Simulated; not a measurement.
# H2Hf, PBE: a self-consistent calculation at fixed positions

Program: an electronic-structure code (development build), plane waves with its own PAW datasets. The cell matches entry 2310961 of the Crystallography Open Database, at 0.992 times its volume per atom.

## Input

Lengths are in Å, energies in eV and positions fractional. Keys for the starting density, mixing and convergence are left out.

```yaml
crystal:
  lattice:
    - [-1.734487, 1.734487, 2.174841]
    - [1.734487, -1.734487, 2.174841]
    - [1.734487, 1.734487, -2.174841]
  atoms:
    - { symbol: H, position: [0.75, 0.25, 0.5] }
    - { symbol: H, position: [0.25, 0.75, 0.5] }
    - { symbol: Hf, position: [0.0, 0.0, 0.0] }
kpoints:
  mp_grid: { grid: [7, 7, 7], shift: [0.0, 0.0, 0.0] }
magnetization:
  spin_polarized: false
scf:
  occupations: { method: gaussian, width: 0.0228 }
  lower_state_search: "off"
hamiltonian:
  pseudopotentials: { kind: paw }
  xc: pbe
basis:
  ecutwfc: 420
```

## Result

- Free energy: -15754.5247 eV per cell, -5251.5082 eV per atom (its zero depends on the PAW datasets)
- Energy extrapolated to zero smearing: -15754.5247 eV per cell
- Valence electrons: 28
- k-points at the start of the run: 40
- Spin: not polarised

Electrons near each atom are the smooth valence density's integral over a sphere (radii in Å: H 0.66, Hf 1.40). The spheres may overlap, only waves up to 11 Å⁻¹ are summed, and the values aren't ionic charges.

| Atom | Electrons |
|---|---|
| H 1 | 0.74 |
| H 2 | 0.74 |
| Hf 3 | 24.15 |

Long-wave Fourier components of the smooth valence density, as its integral over the cell times exp(-iG·r), in electrons:

| h k l | d, Å | Re | Im |
|---|---|---|---|
| 0 1 0 | 2.712 | 16.1 | 0.00 |
| 0 1 -1 | 2.712 | 16.1 | 0.00 |
| 1 0 0 | 2.712 | 16.1 | 0.00 |
| 1 0 -1 | 2.712 | 16.1 | 0.00 |
| 0 0 1 | 2.453 | 13.8 | 0.00 |
| 1 -1 0 | 2.453 | 13.8 | 0.00 |
| 1 1 -1 | 2.175 | 12.3 | 0.00 |
| 1 -1 1 | 1.734 | 10.8 | 0.00 |
| 1 -1 -1 | 1.734 | 10.8 | 0.00 |
| 2 0 -1 | 1.627 | 9.78 | 0.00 |
| 0 2 -1 | 1.627 | 9.78 | 0.00 |
| 1 1 0 | 1.627 | 9.78 | 0.00 |
| 1 1 -2 | 1.627 | 9.78 | 0.00 |
| 1 0 1 | 1.461 | 7.42 | 0.00 |

This state isn't known to be the ground state.
